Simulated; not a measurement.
# O8Ag2La2Ti2, PBE: a self-consistent calculation at fixed positions

Program: an electronic-structure code (development build), plane waves with its own PAW datasets. The cell matches entry 1509434 of the Crystallography Open Database, at 1.005 times its volume per atom.

## Input

Lengths are in Å, energies in eV and positions fractional. Keys for the starting density, mixing and convergence are left out.

```yaml
crystal:
  lattice:
    - [3.753724, 0.0, 0.0]
    - [0.0, 3.753724, 0.0]
    - [0.0, 0.0, 13.298612]
  atoms:
    - { symbol: O, position: [0.0, 0.0, 0.241] }
    - { symbol: O, position: [0.5, 0.5, 0.241] }
    - { symbol: O, position: [0.5, 0.5, 0.759] }
    - { symbol: O, position: [0.0, 0.0, 0.759] }
    - { symbol: Ag, position: [0.0, 0.5, 0.5806] }
    - { symbol: Ag, position: [0.5, 0.0, 0.4194] }
    - { symbol: La, position: [0.0, 0.5, 0.8908] }
    - { symbol: La, position: [0.5, 0.0, 0.1092] }
    - { symbol: Ti, position: [0.0, 0.5, 0.276] }
    - { symbol: Ti, position: [0.5, 0.0, 0.724] }
    - { symbol: O, position: [0.0, 0.5, 0.077] }
    - { symbol: O, position: [0.5, 0.0, 0.923] }
    - { symbol: O, position: [0.0, 0.5, 0.404] }
    - { symbol: O, position: [0.5, 0.0, 0.596] }
kpoints:
  mp_grid: { grid: [5, 5, 2], shift: [0.0, 0.0, 0.5] }
magnetization:
  spin_polarized: false
scf:
  occupations: { method: fermi_dirac }
  lower_state_search: "off"
hamiltonian:
  pseudopotentials: { kind: paw }
  xc: pbe
basis:
  ecutwfc: 420
```

## Result

- Free energy: -37235.6280 eV per cell, -2659.6877 eV per atom (its zero depends on the PAW datasets)
- Energy extrapolated to zero smearing: -37235.6279 eV per cell
- Valence electrons: 132
- k-points at the start of the run: 6
- Spin: not polarised

Electrons near each atom are the smooth valence density's integral over a sphere (radii in Å: O 0.95, Ag 1.40, La 1.40, Ti 1.40). The spheres may overlap, only waves up to 11 Å⁻¹ are summed, and the values aren't ionic charges.

| Atom | Electrons |
|---|---|
| O 1 | 5.76 |
| O 2 | 5.76 |
| O 3 | 5.76 |
| O 4 | 5.76 |
| Ag 5 | 17.80 |
| Ag 6 | 17.80 |
| La 7 | 8.20 |
| La 8 | 8.20 |
| Ti 9 | 12.51 |
| Ti 10 | 12.51 |
| O 11 | 5.61 |
| O 12 | 5.61 |
| O 13 | 5.68 |
| O 14 | 5.68 |

Long-wave Fourier components of the smooth valence density, as its integral over the cell times exp(-iG·r), in electrons:

| h k l | d, Å | Re | Im |
|---|---|---|---|
| 0 0 1 | 13.299 | -18.1 | 0.00 |
| 0 0 2 | 6.649 | -10.4 | 0.00 |
| 0 0 3 | 4.433 | 0.99 | 0.00 |
| 0 1 1 | 3.613 | 0.00 | 5.92 |
| 0 1 -1 | 3.613 | 0.00 | -5.92 |
| 1 0 1 | 3.613 | 0.00 | -5.92 |
| 1 0 -1 | 3.613 | 0.00 | 5.92 |
| 0 0 4 | 3.325 | -0.22 | 0.00 |
| 0 1 2 | 3.269 | 0.00 | 7.82 |
| 0 1 -2 | 3.269 | 0.00 | -7.82 |
| 1 0 2 | 3.269 | 0.00 | -7.82 |
| 1 0 -2 | 3.269 | 0.00 | 7.82 |
| 0 1 3 | 2.865 | 0.00 | -26.1 |
| 0 1 -3 | 2.865 | 0.00 | 26.1 |

This state isn't known to be the ground state.
